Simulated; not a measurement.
# Cu4Se3K, r2SCAN: a self-consistent calculation at fixed positions

Program: an electronic-structure code (development build), plane waves with its own PAW datasets. The cell is strained, with displaced atoms. It was generated, and needn't be a real material.

## Input

Lengths are in Å, energies in eV and positions fractional. Keys for the starting density, mixing and convergence are left out.

```yaml
crystal:
  lattice:
    - [4.098907, 0.004248, 0.013854]
    - [0.004248, 4.134841, 0.000362]
    - [0.033507, 0.000876, 9.97432]
  atoms:
    - { symbol: Cu, position: [0.963079, 0.501556, 0.166972] }
    - { symbol: Cu, position: [0.515546, 0.94853, 0.139878] }
    - { symbol: Cu, position: [0.945536, 0.51661, 0.869854] }
    - { symbol: Cu, position: [0.520772, 0.95512, 0.847983] }
    - { symbol: Se, position: [0.51586, 0.521202, 0.995017] }
    - { symbol: Se, position: [0.942419, 0.995434, 0.28591] }
    - { symbol: Se, position: [0.9926, 0.026324, 0.704397] }
    - { symbol: K, position: [0.445359, 0.557935, 0.513921] }
kpoints:
  mp_grid: { grid: [5, 4, 2], shift: [0.0, 0.0, 0.0] }
magnetization:
  spin_polarized: false
scf:
  occupations: { method: fermi_dirac }
  lower_state_search: "off"
hamiltonian:
  pseudopotentials: { kind: paw }
  xc: r2scan
basis:
  ecutwfc: 500
```

## Result

- Free energy: -44504.6006 eV per cell, -5563.0751 eV per atom (its zero depends on the PAW datasets)
- Energy extrapolated to zero smearing: -44504.5464 eV per cell
- Valence electrons: 133
- k-points at the start of the run: 22
- Spin: not polarised

Electrons near each atom are the smooth valence density's integral over a sphere (radii in Å: Cu 1.40, Se 1.40, K 1.40). The spheres may overlap, only waves up to 11 Å⁻¹ are summed, and the values aren't ionic charges.

| Atom | Electrons |
|---|---|
| Cu 1 | 18.53 |
| Cu 2 | 18.62 |
| Cu 3 | 18.64 |
| Cu 4 | 18.55 |
| Se 5 | 15.44 |
| Se 6 | 15.16 |
| Se 7 | 15.10 |
| K 8 | 7.80 |

Long-wave Fourier components of the smooth valence density, as the integral over the cell of the density times exp(-iG·r), in electrons:

| h k l | d, Å | Re | Im |
|---|---|---|---|
| 0 0 1 | 9.974 | 43.5 | -0.69 |
| 0 0 2 | 4.987 | -22.1 | -0.23 |
| 0 1 0 | 4.135 | 5.66 | 13.9 |
| 1 0 0 | 4.099 | 5.12 | 17.3 |
| 0 1 1 | 3.820 | -12.0 | 8.94 |
| 0 1 -1 | 3.819 | -14.6 | 5.15 |
| 1 0 1 | 3.800 | -11.4 | 6.35 |
| 1 0 -1 | 3.782 | -16.7 | 13.2 |
| 0 0 3 | 3.325 | -32.5 | 10.6 |
| 0 1 2 | 3.183 | -36.1 | -1.07 |
| 0 1 -2 | 3.183 | -32.9 | 5.43 |
| 1 0 2 | 3.177 | -39.9 | -6.88 |
| 1 0 -2 | 3.156 | -31.1 | -8.36 |
| 1 1 0 | 2.914 | -20.4 | -11.8 |

This state isn't known to be the ground state.
